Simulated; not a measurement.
# Cd2Ge2Li4S8, a composed functional: a self-consistent calculation at fixed positions

Program: an electronic-structure code (development build), plane waves with its own PAW datasets. The cell is strained, with displaced atoms. It was generated, and needn't be a real material.

## Input

Lengths are in Å, energies in eV and positions fractional. Keys for the starting density, mixing and convergence are left out.

```yaml
crystal:
  lattice:
    - [7.993008, 0.185279, 0.078324]
    - [0.164024, 7.14842, 0.10818]
    - [0.06447, 0.100583, 6.069041]
  atoms:
    - { symbol: Cd, position: [0.97099, 0.851324, 0.369584] }
    - { symbol: Cd, position: [0.505792, 0.135403, 0.870952] }
    - { symbol: Ge, position: [0.492749, 0.859573, 0.362989] }
    - { symbol: Ge, position: [0.006285, 0.164959, 0.877757] }
    - { symbol: Li, position: [0.763909, 0.661194, 0.884724] }
    - { symbol: Li, position: [0.765625, 0.326723, 0.362228] }
    - { symbol: Li, position: [0.235116, 0.685683, 0.879411] }
    - { symbol: Li, position: [0.2668, 0.331118, 0.400153] }
    - { symbol: S, position: [0.998183, 0.853672, 0.780832] }
    - { symbol: S, position: [0.503593, 0.155956, 0.292268] }
    - { symbol: S, position: [0.733727, 0.670115, 0.256783] }
    - { symbol: S, position: [0.75719, 0.319432, 0.748683] }
    - { symbol: S, position: [0.2727, 0.69234, 0.25536] }
    - { symbol: S, position: [0.225983, 0.344976, 0.747154] }
    - { symbol: S, position: [0.49294, 0.819104, 0.729513] }
    - { symbol: S, position: [0.008009, 0.204322, 0.212485] }
kpoints:
  mp_grid: { grid: [3, 3, 3], shift: [0.5, 0.0, 0.5] }
magnetization:
  spin_polarized: false
scf:
  occupations: { method: cold, width: 0.207 }
  lower_state_search: "off"
hamiltonian:
  pseudopotentials: { kind: paw }
  xc:
    exchange: { pbe: { weight: 1.0, kappa: 1.272, mu: 0.228 } }
    correlation: pbesol
basis:
  ecutwfc: 420
```

## Result

- Free energy: -33282.3972 eV per cell, -2080.1498 eV per atom (its zero depends on the PAW datasets)
- Energy extrapolated to zero smearing: -33282.3972 eV per cell
- Valence electrons: 128
- k-points at the start of the run: 14
- Spin: not polarised

Electrons near each atom are the smooth valence density's integral over a sphere (radii in Å: Cd 1.40, Ge 1.40, Li 1.40, S 1.32). The spheres may overlap, only waves up to 11 Å⁻¹ are summed, and the values aren't ionic charges.

| Atom | Electrons |
|---|---|
| Cd 1 | 18.71 |
| Cd 2 | 18.73 |
| Ge 3 | 13.23 |
| Ge 4 | 13.26 |
| Li 5 | 2.82 |
| Li 6 | 2.94 |
| Li 7 | 2.98 |
| Li 8 | 3.04 |
| S 9 | 5.40 |
| S 10 | 5.47 |
| S 11 | 5.37 |
| S 12 | 5.36 |
| S 13 | 5.33 |
| S 14 | 5.36 |
| S 15 | 5.43 |
| S 16 | 5.54 |

Long-wave Fourier components of the smooth valence density, as the integral over the cell of the density times exp(-iG·r), in electrons:

| h k l | d, Å | Re | Im |
|---|---|---|---|
| 1 0 0 | 7.986 | -0.10 | 2.69 |
| 0 1 0 | 7.140 | 33.0 | -0.17 |
| 0 0 1 | 6.066 | 0.67 | -0.61 |
| 1 1 0 | 5.448 | -4.55 | 5.84 |
| 1 -1 0 | 5.206 | -2.25 | -3.06 |
| 1 0 1 | 4.876 | -0.66 | -6.44 |
| 1 0 -1 | 4.786 | -4.95 | 3.91 |
| 0 1 1 | 4.695 | 28.0 | -25.3 |
| 0 1 -1 | 4.554 | -27.0 | -24.1 |
| 1 1 1 | 4.129 | -1.82 | -6.06 |
| 2 0 0 | 3.993 | 43.6 | 4.80 |
| 1 1 -1 | 3.981 | -1.89 | -0.58 |
| 1 -1 -1 | 3.970 | -4.91 | 6.63 |
| 1 -1 1 | 3.931 | -5.31 | -5.13 |

This state isn't known to be the ground state.
